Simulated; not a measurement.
# Nb2Ge2Er2Cl2O4H4Nd2, a composed functional: a self-consistent calculation at fixed positions

Program: an electronic-structure code (development build), plane waves with its own PAW datasets. The cell is a stack of two films. It was generated, and needn't be a real material.

## Input

Lengths are in Å, energies in eV and positions fractional. Keys for the starting density, mixing and convergence are left out.

```yaml
crystal:
  lattice:
    - [3.992633, 0.01581, 0.026336]
    - [0.029621, 7.220359, -0.097016]
    - [0.069421, -0.136495, 10.471549]
  atoms:
    - { symbol: Nb, position: [0.602375, 0.344939, 0.105753] }
    - { symbol: Nb, position: [0.093342, 0.341902, 0.301796] }
    - { symbol: Ge, position: [0.603383, 0.591292, 0.304293] }
    - { symbol: Ge, position: [0.104477, 0.095888, 0.099483] }
    - { symbol: Er, position: [0.599485, 0.998602, 0.301439] }
    - { symbol: Er, position: [0.105403, 0.692714, 0.098414] }
    - { symbol: Cl, position: [0.360361, 0.507108, 0.851647] }
    - { symbol: Cl, position: [0.878319, 0.366233, 0.551458] }
    - { symbol: O, position: [0.383048, 0.057781, 0.651397] }
    - { symbol: O, position: [0.879626, 0.824329, 0.75085] }
    - { symbol: H, position: [0.388489, 0.193115, 0.654013] }
    - { symbol: H, position: [0.877585, 0.6906, 0.741923] }
    - { symbol: Nd, position: [0.872414, 0.943637, 0.541679] }
    - { symbol: Nd, position: [0.373363, 0.938566, 0.864916] }
    - { symbol: O, position: [0.376387, 0.727605, 0.552415] }
    - { symbol: O, position: [0.877336, 0.160766, 0.852918] }
    - { symbol: H, position: [0.37062, 0.6512, 0.62943] }
    - { symbol: H, position: [0.888771, 0.227059, 0.775352] }
kpoints:
  mp_grid: { grid: [5, 3, 2], shift: [0.5, 0.5, 0.0] }
magnetization:
  spin_polarized: false
scf:
  occupations: { method: fermi_dirac }
  lower_state_search: "off"
hamiltonian:
  pseudopotentials: { kind: paw }
  xc: { exchange: { rpw86: 0.37, b88: 0.63 }, correlation: pbe }
basis:
  ecutwfc: 420
```

## Result

- Free energy: -61307.8923 eV per cell, -3405.9940 eV per atom (its zero depends on the PAW datasets)
- Energy extrapolated to zero smearing: -61306.8302 eV per cell
- Valence electrons: 168
- k-points at the start of the run: 16
- Spin: not polarised

Electrons near each atom are the smooth valence density's integral over a sphere (radii in Å: Nb 1.40, Ge 1.40, Er 1.40, Cl 1.28, O 0.95, H 0.66, Nd 1.40). The spheres may overlap, only waves up to 11 Å⁻¹ are summed, and the values aren't ionic charges.

| Atom | Electrons |
|---|---|
| Nb 1 | 11.30 |
| Nb 2 | 11.32 |
| Ge 3 | 13.02 |
| Ge 4 | 13.16 |
| Er 5 | 20.15 |
| Er 6 | 20.05 |
| Cl 7 | 6.18 |
| Cl 8 | 6.19 |
| O 9 | 5.86 |
| O 10 | 5.87 |
| H 11 | 1.03 |
| H 12 | 1.05 |
| Nd 13 | 11.57 |
| Nd 14 | 11.50 |
| O 15 | 5.77 |
| O 16 | 5.80 |
| H 17 | 1.00 |
| H 18 | 1.09 |

Long-wave Fourier components of the smooth valence density, as its integral over the cell times exp(-iG·r), in electrons:

| h k l | d, Å | Re | Im |
|---|---|---|---|
| 0 0 1 | 10.468 | 9.81 | -30.8 |
| 0 1 0 | 7.218 | 21.8 | 7.56 |
| 0 1 -1 | 6.018 | -0.57 | -13.3 |
| 0 1 1 | 5.870 | -11.1 | 10.4 |
| 0 0 2 | 5.234 | -16.0 | -11.6 |
| 0 1 -2 | 4.292 | -6.80 | 0.10 |
| 0 1 2 | 4.185 | 1.43 | 6.89 |
| 1 0 0 | 3.992 | 0.25 | -0.51 |
| 1 0 1 | 3.747 | 17.9 | -16.1 |
| 1 0 -1 | 3.714 | 5.07 | -24.3 |
| 0 2 0 | 3.609 | 13.9 | -7.24 |
| 1 1 0 | 3.506 | 4.78 | 1.45 |
| 0 0 3 | 3.489 | -2.89 | 3.27 |
| 1 -1 0 | 3.481 | -8.99 | 6.61 |

This state isn't known to be the ground state.
